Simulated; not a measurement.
# Co5La, r2SCAN: a self-consistent calculation at fixed positions

Program: an electronic-structure code (development build), plane waves with its own PAW datasets. The cell matches entry 1524765 of the Crystallography Open Database, at 0.991 times its volume per atom.

## Input

Lengths are in Å, energies in eV and positions fractional. Keys for the starting density, mixing and convergence are left out.

```yaml
crystal:
  lattice:
    - [5.09341974, 0.0, 0.0]
    - [-2.54670987, 4.41102711, 0.0]
    - [0.0, 0.0, 3.9578932]
  atoms:
    - { symbol: Co, position: [0.3333, 0.6667, 0.0] }
    - { symbol: Co, position: [0.6666, 0.3333, 0.0] }
    - { symbol: La, position: [0.0, 0.0, 0.0] }
    - { symbol: Co, position: [0.5, 0.0, 0.5] }
    - { symbol: Co, position: [0.5, 0.5, 0.5] }
    - { symbol: Co, position: [0.0, 0.5, 0.5] }
kpoints:
  mp_grid: { grid: [4, 4, 5], shift: [0.0, 0.0, 0.5] }
magnetization:
  spin_polarized: false
scf:
  occupations: { method: fermi_dirac }
  lower_state_search: "off"
hamiltonian:
  pseudopotentials: { kind: paw }
  xc: r2scan
basis:
  ecutwfc: 500
```

## Result

- Free energy: -31919.9711 eV per cell, -5319.9952 eV per atom (its zero depends on the PAW datasets)
- Energy extrapolated to zero smearing: -31919.7422 eV per cell
- Valence electrons: 96
- k-points at the start of the run: 21
- Spin: not polarised

Electrons near each atom are the smooth valence density's integral over a sphere (radii in Å: Co 1.39, La 1.40). The spheres may overlap, only waves up to 11 Å⁻¹ are summed, and the values aren't ionic charges.

| Atom | Electrons |
|---|---|
| Co 1 | 16.85 |
| Co 2 | 16.85 |
| La 3 | 8.33 |
| Co 4 | 16.86 |
| Co 5 | 16.85 |
| Co 6 | 16.85 |

Long-wave Fourier components of the smooth valence density, as its integral over the cell times exp(-iG·r), in electrons:

| h k l | d, Å | Re | Im |
|---|---|---|---|
| 1 0 0 | 4.411 | -22.7 | 0.00 |
| 1 -1 0 | 4.411 | -22.7 | 0.00 |
| 0 1 0 | 4.411 | -22.7 | 0.00 |
| 0 0 1 | 3.958 | -8.20 | 0.00 |
| 1 0 1 | 2.946 | 3.87 | 0.00 |
| 1 0 -1 | 2.946 | 3.87 | 0.00 |
| 1 -1 1 | 2.946 | 3.87 | 0.00 |
| 1 -1 -1 | 2.946 | 3.87 | 0.00 |
| 0 1 1 | 2.946 | 3.88 | 0.00 |
| 0 1 -1 | 2.946 | 3.88 | 0.00 |
| 2 -1 0 | 2.547 | 14.2 | 0.01 |
| 1 1 0 | 2.547 | 14.2 | 0.01 |
| 1 -2 0 | 2.547 | 14.2 | 0.01 |
| 2 0 0 | 2.205 | 22.6 | -0.01 |

This state isn't known to be the ground state.
